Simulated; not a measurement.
# Dy4Na2Pd4, r2SCAN: a self-consistent calculation at fixed positions

Program: an electronic-structure code (development build), plane waves with its own PAW datasets. The cell is a known structure type with other elements put in, at an estimated volume. It was generated, and needn't be a real material.

## Input

Lengths are in Å, energies in eV and positions fractional. Keys for the starting density, mixing and convergence are left out.

```yaml
crystal:
  lattice:
    - [7.464666, 0.0, 0.0]
    - [0.0, 7.464666, 0.0]
    - [0.0, 0.0, 3.522297]
  atoms:
    - { symbol: Dy, position: [0.1726, 0.6726, 0.5] }
    - { symbol: Dy, position: [0.3274, 0.1726, 0.5] }
    - { symbol: Dy, position: [0.8274, 0.3274, 0.5] }
    - { symbol: Dy, position: [0.6726, 0.8274, 0.5] }
    - { symbol: Na, position: [0.0, 0.0, 0.0] }
    - { symbol: Na, position: [0.5, 0.5, 0.0] }
    - { symbol: Pd, position: [0.3741, 0.8741, 0.0] }
    - { symbol: Pd, position: [0.1259, 0.3741, 0.0] }
    - { symbol: Pd, position: [0.6259, 0.1259, 0.0] }
    - { symbol: Pd, position: [0.8741, 0.6259, 0.0] }
kpoints:
  mp_grid: { grid: [3, 3, 5], shift: [0.0, 0.0, 0.5] }
magnetization:
  spin_polarized: false
scf:
  occupations: { method: gaussian, width: 0.078 }
hamiltonian:
  pseudopotentials: { kind: paw }
  xc: r2scan
basis:
  ecutwfc: 500
```

## Result

- Free energy: -73377.6016 eV per cell, -7337.7602 eV per atom (its zero depends on the PAW datasets)
- Energy extrapolated to zero smearing: -73377.4975 eV per cell
- Valence electrons: 170
- k-points at the start of the run: 23 (the crystal's symmetry wasn't imposed)
- Spin: not polarised

Electrons near each atom are the smooth valence density's integral over a sphere (radii in Å: Dy 1.40, Na 1.40, Pd 1.40). The spheres may overlap, only waves up to 11 Å⁻¹ are summed, and the values aren't ionic charges.

| Atom | Electrons |
|---|---|
| Dy 1 | 18.02 |
| Dy 2 | 18.02 |
| Dy 3 | 18.02 |
| Dy 4 | 18.02 |
| Na 5 | 8.55 |
| Na 6 | 8.55 |
| Pd 7 | 17.57 |
| Pd 8 | 17.57 |
| Pd 9 | 17.57 |
| Pd 10 | 17.57 |

Long-wave Fourier components of the smooth valence density, as its integral over the cell times exp(-iG·r), in electrons:

| h k l | d, Å | Re | Im |
|---|---|---|---|
| 1 1 0 | 5.278 | -29.6 | 0.00 |
| 1 -1 0 | 5.278 | -29.6 | 0.00 |
| 0 2 0 | 3.732 | -18.9 | 0.00 |
| 2 0 0 | 3.732 | -18.9 | 0.00 |
| 0 0 1 | 3.522 | 10.8 | 0.00 |
| 1 2 0 | 3.338 | -3.60 | 0.00 |
| 1 -2 0 | 3.338 | 3.59 | 0.00 |
| 2 1 0 | 3.338 | 3.59 | 0.00 |
| 2 -1 0 | 3.338 | -3.60 | 0.00 |
| 1 1 1 | 2.930 | 1.56 | 0.00 |
| 1 1 -1 | 2.930 | 1.55 | 0.00 |
| 1 -1 1 | 2.930 | 1.56 | 0.00 |
| 1 -1 -1 | 2.930 | 1.56 | 0.00 |
| 2 2 0 | 2.639 | 27.1 | 0.00 |

This state isn't known to be the ground state.
